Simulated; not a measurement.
# IrClO4, PBE: a self-consistent calculation at fixed positions

Program: an electronic-structure code (development build), plane waves with its own PAW datasets. The cell is a known structure type with other elements put in, at an estimated volume. It was generated, and needn't be a real material.

## Input

Lengths are in Å, energies in eV and positions fractional. Keys for the starting density, mixing and convergence are left out.

```yaml
crystal:
  lattice:
    - [0.0, 3.369236, 3.369236]
    - [3.369236, 0.0, 3.369236]
    - [3.369236, 3.369236, 0.0]
  atoms:
    - { symbol: Ir, position: [0.5, 0.5, 0.5] }
    - { symbol: Cl, position: [0.0, 0.0, 0.0] }
    - { symbol: O, position: [0.127, 0.127, 0.127] }
    - { symbol: O, position: [0.619, 0.127, 0.127] }
    - { symbol: O, position: [0.127, 0.127, 0.619] }
    - { symbol: O, position: [0.127, 0.619, 0.127] }
kpoints:
  mp_grid: { grid: [5, 5, 5], shift: [0.0, 0.0, 0.0] }
magnetization:
  spin_polarized: false
scf:
  occupations: { method: fermi_dirac }
  lower_state_search: "off"
hamiltonian:
  pseudopotentials: { kind: paw }
  xc: pbe
basis:
  ecutwfc: 420
```

## Result

- Free energy: -15266.4187 eV per cell, -2544.4031 eV per atom (its zero depends on the PAW datasets)
- Energy extrapolated to zero smearing: -15266.2373 eV per cell
- Valence electrons: 48
- k-points at the start of the run: 10
- Spin: not polarised

Electrons near each atom are the smooth valence density's integral over a sphere (radii in Å: Ir 1.40, Cl 1.28, O 0.95). The spheres may overlap, only waves up to 11 Å⁻¹ are summed, and the values aren't ionic charges.

| Atom | Electrons |
|---|---|
| Ir 1 | 15.32 |
| Cl 2 | 10.21 |
| O 3 | 5.87 |
| O 4 | 5.87 |
| O 5 | 5.87 |
| O 6 | 5.87 |

Long-wave Fourier components of the smooth valence density, as its integral over the cell times exp(-iG·r), in electrons:

| h k l | d, Å | Re | Im |
|---|---|---|---|
| 0 0 1 | 3.890 | -1.22 | -7.31 |
| 0 1 0 | 3.890 | -1.22 | -7.31 |
| 1 0 0 | 3.890 | -1.22 | -7.31 |
| 1 1 1 | 3.890 | -1.22 | 7.31 |
| 0 1 1 | 3.369 | 14.2 | 0.00 |
| 1 0 1 | 3.369 | 14.2 | 0.00 |
| 1 1 0 | 3.369 | 14.2 | 0.00 |
| 0 1 -1 | 2.382 | 9.62 | 0.00 |
| 1 0 -1 | 2.382 | 9.62 | 0.00 |
| 1 1 2 | 2.382 | 9.62 | 0.00 |
| 1 2 1 | 2.382 | 9.62 | 0.00 |
| 1 -1 0 | 2.382 | 9.62 | 0.00 |
| 2 1 1 | 2.382 | 9.62 | 0.00 |
| 0 1 2 | 2.032 | -9.06 | -4.37 |

This state isn't known to be the ground state.
